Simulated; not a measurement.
# Pd4Ta2, r2SCAN: a self-consistent calculation at fixed positions

Program: an electronic-structure code (development build), plane waves with its own PAW datasets. The cell is a known structure type with other elements put in, at an estimated volume. It was generated, and needn't be a real material.

## Input

Lengths are in Å, energies in eV and positions fractional. Keys for the starting density, mixing and convergence are left out.

```yaml
crystal:
  lattice:
    - [3.405761, 0.0, 0.0]
    - [0.0, 3.405761, 0.0]
    - [0.0, 0.0, 6.958694]
  atoms:
    - { symbol: Pd, position: [0.0, 0.0, 0.0] }
    - { symbol: Pd, position: [0.5, 0.5, 0.0] }
    - { symbol: Pd, position: [0.5, 0.0, 0.63] }
    - { symbol: Pd, position: [0.0, 0.5, 0.37] }
    - { symbol: Ta, position: [0.5, 0.0, 0.27] }
    - { symbol: Ta, position: [0.0, 0.5, 0.73] }
kpoints:
  mp_grid: { grid: [5, 5, 3], shift: [0.0, 0.0, 0.0] }
magnetization:
  spin_polarized: false
scf:
  occupations: { method: cold, width: 0.0412 }
  lower_state_search: "off"
hamiltonian:
  pseudopotentials: { kind: paw }
  xc: r2scan
basis:
  ecutwfc: 500
```

## Result

- Free energy: -47828.1909 eV per cell, -7971.3651 eV per atom (its zero depends on the PAW datasets)
- Energy extrapolated to zero smearing: -47828.1897 eV per cell
- Valence electrons: 98
- k-points at the start of the run: 12
- Spin: not polarised

Electrons near each atom are the smooth valence density's integral over a sphere (radii in Å: Pd 1.40, Ta 1.40). The spheres may overlap, only waves up to 11 Å⁻¹ are summed, and the values aren't ionic charges.

| Atom | Electrons |
|---|---|
| Pd 1 | 18.31 |
| Pd 2 | 18.31 |
| Pd 3 | 17.97 |
| Pd 4 | 17.97 |
| Ta 5 | 11.82 |
| Ta 6 | 11.82 |

Long-wave Fourier components of the smooth valence density, as the integral over the cell of the density times exp(-iG·r), in electrons:

| h k l | d, Å | Re | Im |
|---|---|---|---|
| 0 0 1 | 6.959 | 7.56 | 0.00 |
| 0 0 2 | 3.479 | 9.34 | 0.00 |
| 0 1 1 | 3.059 | 0.00 | 3.88 |
| 0 1 -1 | 3.059 | 0.00 | -3.88 |
| 1 0 1 | 3.059 | 0.00 | -3.88 |
| 1 0 -1 | 3.059 | 0.00 | 3.88 |
| 0 1 2 | 2.434 | 0.00 | -16.7 |
| 0 1 -2 | 2.434 | 0.00 | 16.7 |
| 1 0 2 | 2.434 | 0.00 | 16.7 |
| 1 0 -2 | 2.434 | 0.00 | -16.7 |
| 1 1 0 | 2.408 | -9.66 | 0.00 |
| 1 -1 0 | 2.408 | -9.66 | 0.00 |
| 0 0 3 | 2.320 | 35.3 | 0.00 |
| 1 1 1 | 2.276 | 30.8 | 0.00 |

This state isn't known to be the ground state.
